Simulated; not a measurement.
# Au3Ga3Zn3, PBE with spin-orbit coupling: a self-consistent calculation at fixed positions

Program: an electronic-structure code (development build), plane waves with its own PAW datasets. The cell is a known structure type with other elements put in, then strained and with its atoms displaced. It was generated, and needn't be a real material.

## Input

Lengths are in Å, energies in eV and positions fractional. Keys for the starting density, mixing and convergence are left out.

```yaml
crystal:
  lattice:
    - [7.49484, 0.076787, -0.126804]
    - [-3.68092, 6.147155, 0.13915]
    - [-0.058062, 0.04005, 3.258219]
  atoms:
    - { symbol: Au, position: [0.997794, 0.99797, 0.999916] }
    - { symbol: Au, position: [0.330117, 0.664958, 0.501965] }
    - { symbol: Au, position: [0.666468, 0.333699, 0.481733] }
    - { symbol: Ga, position: [0.282791, 0.002547, 0.513511] }
    - { symbol: Ga, position: [0.721382, 0.723179, 0.503657] }
    - { symbol: Ga, position: [0.001876, 0.275776, 0.499857] }
    - { symbol: Zn, position: [0.618246, 0.998151, 0.991731] }
    - { symbol: Zn, position: [0.372799, 0.381988, 0.007067] }
    - { symbol: Zn, position: [0.000584, 0.617879, 0.006868] }
kpoints:
  mp_grid: { grid: [3, 3, 6], shift: [0.0, 0.0, 0.0] }
magnetization:
  noncollinear: true
  spin_orbit: true
scf:
  occupations: { method: fermi_dirac }
hamiltonian:
  pseudopotentials: { kind: paw_fr }
  xc: pbe
basis:
  ecutwfc: 420
```

## Result

- Free energy: -60868.3107 eV per cell, -6763.1456 eV per atom (its zero depends on the PAW datasets)
- Energy extrapolated to zero smearing: -60868.2625 eV per cell
- Valence electrons: 132
- k-points at the start of the run: 28
- Spin: spinor wavefunctions, with every site's spin moment under 0.01 μB

Electrons near each atom are the smooth valence density's integral over a sphere (radii in Å: Au 1.40, Ga 1.40, Zn 1.40). The spheres may overlap, only waves up to 11 Å⁻¹ are summed, and the values aren't ionic charges.

| Atom | Electrons |
|---|---|
| Au 1 | 18.14 |
| Au 2 | 17.93 |
| Au 3 | 17.91 |
| Ga 4 | 12.03 |
| Ga 5 | 12.07 |
| Ga 6 | 12.09 |
| Zn 7 | 11.13 |
| Zn 8 | 11.16 |
| Zn 9 | 11.13 |

Long-wave Fourier components of the smooth valence density, as its integral over the cell times exp(-iG·r), in electrons:

| h k l | d, Å | Re | Im |
|---|---|---|---|
| 1 0 0 | 6.469 | 2.79 | -0.50 |
| 1 -1 0 | 6.346 | 2.54 | 0.89 |
| 0 1 0 | 6.183 | 2.48 | 0.06 |
| 2 -1 0 | 3.745 | 16.3 | 1.77 |
| 1 1 0 | 3.645 | 13.9 | -0.45 |
| 1 -2 0 | 3.579 | 14.6 | -1.30 |
| 0 0 1 | 3.256 | -14.5 | -0.58 |
| 2 0 0 | 3.234 | 0.76 | 0.27 |
| 2 -2 0 | 3.173 | 1.81 | 1.76 |
| 0 2 0 | 3.091 | 2.07 | 0.00 |
| 1 -1 -1 | 2.948 | 14.2 | 0.18 |
| 1 0 -1 | 2.929 | 12.3 | 0.03 |
| 0 1 1 | 2.911 | 11.5 | 2.66 |
| 1 0 1 | 2.889 | 14.5 | -0.01 |

This state isn't known to be the ground state.
